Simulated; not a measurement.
# Rb2Se6N2, a composed functional: a self-consistent calculation at fixed positions

Program: an electronic-structure code (development build), plane waves with its own PAW datasets. The cell is a known structure type with other elements put in, at an estimated volume. It was generated, and needn't be a real material.

## Input

Lengths are in Å, energies in eV and positions fractional. Keys for the starting density, mixing and convergence are left out.

```yaml
crystal:
  lattice:
    - [6.871011, 0.0, 0.0]
    - [0.0, 6.281756, 0.0]
    - [0.0, 0.0, 5.817384]
  atoms:
    - { symbol: Rb, position: [0.0, 0.5, 0.6] }
    - { symbol: Rb, position: [0.5, 0.0, 0.4] }
    - { symbol: Se, position: [0.0, 0.0, 0.26] }
    - { symbol: Se, position: [0.5, 0.5, 0.74] }
    - { symbol: Se, position: [0.19, 0.0, 0.87] }
    - { symbol: Se, position: [0.81, 0.0, 0.87] }
    - { symbol: Se, position: [0.69, 0.5, 0.13] }
    - { symbol: Se, position: [0.31, 0.5, 0.13] }
    - { symbol: "N", position: [0.0, 0.0, 0.0] }
    - { symbol: "N", position: [0.5, 0.5, 0.0] }
kpoints:
  mp_grid: { grid: [2, 2, 2], shift: [0, 0, 0] }
magnetization:
  spin_polarized: false
scf:
  occupations: { method: fermi_dirac }
hamiltonian:
  pseudopotentials: { kind: paw }
  xc:
    exchange: pbe
    correlation: pbe
    exx: { coeff: 0.37, omega: 0.124 }
basis:
  ecutwfc: 420
```

## Result

The hybrid ran on the mesh above. Its free energy and density were then corrected to a 3×3×3 mesh, by adding the change that a PBE run showed between the two meshes.

- Free energy: -40122.1284 eV per cell, -4012.2128 eV per atom (its zero depends on the PAW datasets)
- Valence electrons: 124
- k-points at the start of the run: 8
- Spin: not polarised

Electrons near each atom are the smooth valence density's integral over a sphere (radii in Å: Rb 1.40, Se 1.40, N 1.02). The spheres may overlap, only waves up to 11 Å⁻¹ are summed, and the values aren't ionic charges.

| Atom | Electrons |
|---|---|
| Rb 1 | 7.49 |
| Rb 2 | 7.49 |
| Se 3 | 16.25 |
| Se 4 | 16.25 |
| Se 5 | 16.27 |
| Se 6 | 16.27 |
| Se 7 | 16.27 |
| Se 8 | 16.27 |
| N 9 | 6.63 |
| N 10 | 6.63 |

Long-wave Fourier components of the smooth valence density, as its integral over the cell times exp(-iG·r), in electrons:

| h k l | d, Å | Re | Im |
|---|---|---|---|
| 0 0 1 | 5.817 | 34.6 | 0.00 |
| 1 1 0 | 4.636 | 42.3 | 0.00 |
| 1 -1 0 | 4.636 | 42.3 | 0.00 |
| 1 0 1 | 4.440 | 0.00 | -5.03 |
| 1 0 -1 | 4.440 | 0.00 | 5.03 |
| 0 1 1 | 4.268 | 0.00 | 4.85 |
| 0 1 -1 | 4.268 | 0.00 | -4.85 |
| 1 1 1 | 3.626 | 26.0 | 0.00 |
| 1 1 -1 | 3.626 | 26.0 | 0.00 |
| 1 -1 1 | 3.626 | 26.0 | 0.00 |
| 1 -1 -1 | 3.626 | 26.0 | 0.00 |
| 2 0 0 | 3.436 | 5.27 | 0.00 |
| 0 2 0 | 3.141 | 82.8 | 0.00 |
| 2 0 1 | 2.958 | -23.1 | 0.00 |

This state isn't known to be the ground state.
